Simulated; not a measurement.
# BeTi, HSE06: a self-consistent calculation at fixed positions

Program: an electronic-structure code (development build), plane waves with its own PAW datasets. The cell is a known structure type with other elements put in, then strained and with its atoms displaced. It was generated, and needn't be a real material.

## Input

Lengths are in Å, energies in eV and positions fractional. Keys for the starting density, mixing and convergence are left out.

```yaml
crystal:
  lattice:
    - [0.003468, 2.300471, 2.298435]
    - [2.304718, 0.001679, 2.300224]
    - [2.303805, 2.301346, 0.002593]
  atoms:
    - { symbol: Be, position: [0.004812, 0.014544, 0.984003] }
    - { symbol: Ti, position: [0.502716, 0.506069, 0.460837] }
kpoints:
  mp_grid: { grid: [4, 4, 4], shift: [0, 0, 0] }
magnetization:
  spin_polarized: false
scf:
  occupations: { method: fermi_dirac }
hamiltonian:
  pseudopotentials: { kind: paw }
  xc: hse06
basis:
  ecutwfc: 420
```

## Result

The hybrid ran on the mesh above. Its free energy and density were then corrected to a 7×7×7 mesh, by adding the change that a PBE run showed between the two meshes.

- Free energy: -2590.7300 eV per cell, -1295.3650 eV per atom (its zero depends on the PAW datasets)
- Valence electrons: 14
- k-points at the start of the run: 36
- Spin: not polarised

Electrons near each atom are the smooth valence density's integral over a sphere (radii in Å: Be 1.31, Ti 1.40). The spheres may overlap, only waves up to 11 Å⁻¹ are summed, and the values aren't ionic charges.

| Atom | Electrons |
|---|---|
| Be 1 | 2.43 |
| Ti 2 | 11.09 |

Long-wave Fourier components of the smooth valence density, as its integral over the cell times exp(-iG·r), in electrons:

| h k l | d, Å | Re | Im |
|---|---|---|---|
| 1 1 1 | 2.659 | -5.96 | -1.26 |
| 0 1 0 | 2.656 | -6.08 | 0.21 |
| 0 0 1 | 2.655 | -5.88 | -1.55 |
| 1 0 0 | 2.654 | -6.07 | 0.10 |
| 0 1 1 | 2.303 | 5.64 | 1.13 |
| 1 0 1 | 2.300 | 5.61 | 1.26 |
| 1 1 0 | 2.298 | 5.74 | -0.34 |
| 1 1 2 | 1.628 | 3.16 | 1.50 |
| 1 2 1 | 1.628 | 3.45 | 0.55 |
| 1 -1 0 | 1.626 | 3.48 | 0.07 |
| 2 1 1 | 1.626 | 3.43 | 0.62 |
| 0 1 -1 | 1.625 | 3.34 | -0.98 |
| 1 0 -1 | 1.625 | 3.36 | -0.91 |
| 1 2 2 | 1.389 | -2.41 | -0.98 |

This state isn't known to be the ground state.
